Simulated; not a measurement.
# Cr2AlB2, PBE: a self-consistent calculation at fixed positions

Program: an electronic-structure code (development build), plane waves with its own PAW datasets. The cell is a slab in vacuum. It was generated, and needn't be a real material.

## Input

Lengths are in Å, energies in eV and positions fractional. Keys for the starting density, mixing and convergence are left out.

```yaml
crystal:
  lattice:
    - [3.029267, 0.0, 0.0]
    - [-0.045682, -5.868198, 0.0]
    - [0.0, 0.0, 12.577644]
  atoms:
    - { symbol: Cr, position: [0.978338, 0.778258, 0.123724] }
    - { symbol: Cr, position: [0.004409, 0.332599, 0.058021] }
    - { symbol: Al, position: [0.525189, 0.106934, 0.201316] }
    - { symbol: B, position: [0.497238, 0.497384, 0.161012] }
    - { symbol: B, position: [0.475184, 0.585817, 0.02495] }
kpoints:
  mp_grid: { grid: [6, 3, 1], shift: [0.5, 0.5, 0.0] }
magnetization:
  spin_polarized: false
scf:
  occupations: { method: fermi_dirac }
  lower_state_search: "off"
hamiltonian:
  pseudopotentials: { kind: paw }
  xc: pbe
basis:
  ecutwfc: 420
```

## Result

- Free energy: -7599.2799 eV per cell, -1519.8560 eV per atom (its zero depends on the PAW datasets)
- Energy extrapolated to zero smearing: -7599.1507 eV per cell
- Valence electrons: 37
- k-points at the start of the run: 9
- Spin: not polarised

Electrons near each atom are the smooth valence density's integral over a sphere (radii in Å: Cr 1.40, Al 1.40, B 1.15). The spheres may overlap, only waves up to 11 Å⁻¹ are summed, and the values aren't ionic charges.

| Atom | Electrons |
|---|---|
| Cr 1 | 13.32 |
| Cr 2 | 13.46 |
| Al 3 | 2.03 |
| B 4 | 2.81 |
| B 5 | 2.79 |

Long-wave Fourier components of the smooth valence density, as its integral over the cell times exp(-iG·r), in electrons:

| h k l | d, Å | Re | Im |
|---|---|---|---|
| 0 0 1 | 12.578 | 27.6 | -19.9 |
| 0 0 2 | 6.289 | 9.17 | -25.3 |
| 0 1 0 | 5.868 | -7.06 | 1.65 |
| 0 1 1 | 5.318 | -3.13 | 1.23 |
| 0 1 -1 | 5.318 | -10.7 | -2.11 |
| 0 1 2 | 4.290 | -1.52 | -1.93 |
| 0 1 -2 | 4.290 | -9.98 | -8.91 |
| 0 0 3 | 4.192 | -3.99 | -18.5 |
| 0 1 3 | 3.411 | -3.83 | -5.14 |
| 0 1 -3 | 3.411 | -3.68 | -13.9 |
| 0 0 4 | 3.144 | -8.36 | -9.08 |
| 1 0 0 | 3.029 | 15.4 | 0.85 |
| 1 0 1 | 2.945 | 13.6 | -7.58 |
| 1 0 -1 | 2.945 | 12.0 | 8.49 |

This state isn't known to be the ground state.
